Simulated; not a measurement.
# NiF6Pt, LDA: a self-consistent calculation at fixed positions

Program: an electronic-structure code (development build), plane waves with its own PAW datasets. The cell is strained, with displaced atoms. It was generated, and needn't be a real material.

## Input

Lengths are in Å, energies in eV and positions fractional. Keys for the starting density, mixing and convergence are left out.

```yaml
crystal:
  lattice:
    - [4.99299, -0.031866, -0.018285]
    - [-2.524092, 4.31289, 0.028557]
    - [-2.522607, 1.468988, 4.638662]
  atoms:
    - { symbol: Ni, position: [0.53244, 0.513777, 0.532641] }
    - { symbol: F, position: [0.256856, 0.110037, 0.761213] }
    - { symbol: F, position: [0.8649, 0.344762, 0.774984] }
    - { symbol: F, position: [0.644667, 0.739568, 0.743198] }
    - { symbol: F, position: [0.743582, 0.843, 0.255156] }
    - { symbol: F, position: [0.127176, 0.609256, 0.253221] }
    - { symbol: F, position: [0.378071, 0.23577, 0.253249] }
    - { symbol: Pt, position: [0.983139, 0.987114, 0.99296] }
kpoints:
  mp_grid: { grid: [5, 5, 4], shift: [0.0, 0.5, 0.5] }
magnetization:
  spin_polarized: true
  magnetic_field: -6.01
scf:
  occupations: { method: fermi_dirac }
hamiltonian:
  pseudopotentials: { kind: paw }
  xc: lda
basis:
  ecutwfc: 420
```

## Result

- Free energy: -22774.6209 eV per cell, -2846.8276 eV per atom (its zero depends on the PAW datasets)
- Energy extrapolated to zero smearing: -22774.6053 eV per cell
- Valence electrons: 78
- k-points at the start of the run: 50
- Spin: collinear
- Total spin moment of the cell: about -2.0 μB

Electrons near each atom are the smooth valence density's integral over a sphere (radii in Å: Ni 1.38, F 0.96, Pt 1.40). The spheres may overlap, only waves up to 11 Å⁻¹ are summed, and the values aren't ionic charges. The spin moments are the program's own, from other spheres that don't overlap.

| Atom | Electrons | Spin moment, μB |
|---|---|---|
| Ni 1 | 18.47 | -1.44 |
| F 2 | 6.68 | -0.06 |
| F 3 | 6.79 | -0.05 |
| F 4 | 6.84 | -0.06 |
| F 5 | 6.73 | -0.04 |
| F 6 | 6.67 | -0.06 |
| F 7 | 6.65 | -0.04 |
| Pt 8 | 17.66 | -0.07 |

Long-wave Fourier components of the smooth valence density, as its integral over the cell times exp(-iG·r), in electrons:

| h k l | d, Å | Re | Im |
|---|---|---|---|
| 0 0 1 | 4.623 | -0.55 | 3.58 |
| 1 -1 -1 | 4.156 | -2.97 | -2.02 |
| 1 0 0 | 4.099 | -2.00 | 5.15 |
| 0 1 0 | 4.094 | -1.79 | 2.36 |
| 0 1 1 | 3.667 | 31.3 | -2.36 |
| 1 -1 0 | 3.662 | 31.8 | -2.53 |
| 1 0 -1 | 3.653 | 32.9 | 0.47 |
| 1 -1 -2 | 2.724 | 16.6 | 5.37 |
| 1 0 1 | 2.695 | 16.9 | -3.28 |
| 0 1 -1 | 2.687 | 17.2 | -0.78 |
| 1 -2 -1 | 2.498 | 7.96 | 3.90 |
| 2 -1 -1 | 2.496 | 7.87 | -0.20 |
| 1 1 0 | 2.471 | 6.46 | -2.86 |
| 0 1 2 | 2.340 | -0.63 | 6.56 |

This state isn't known to be the ground state.
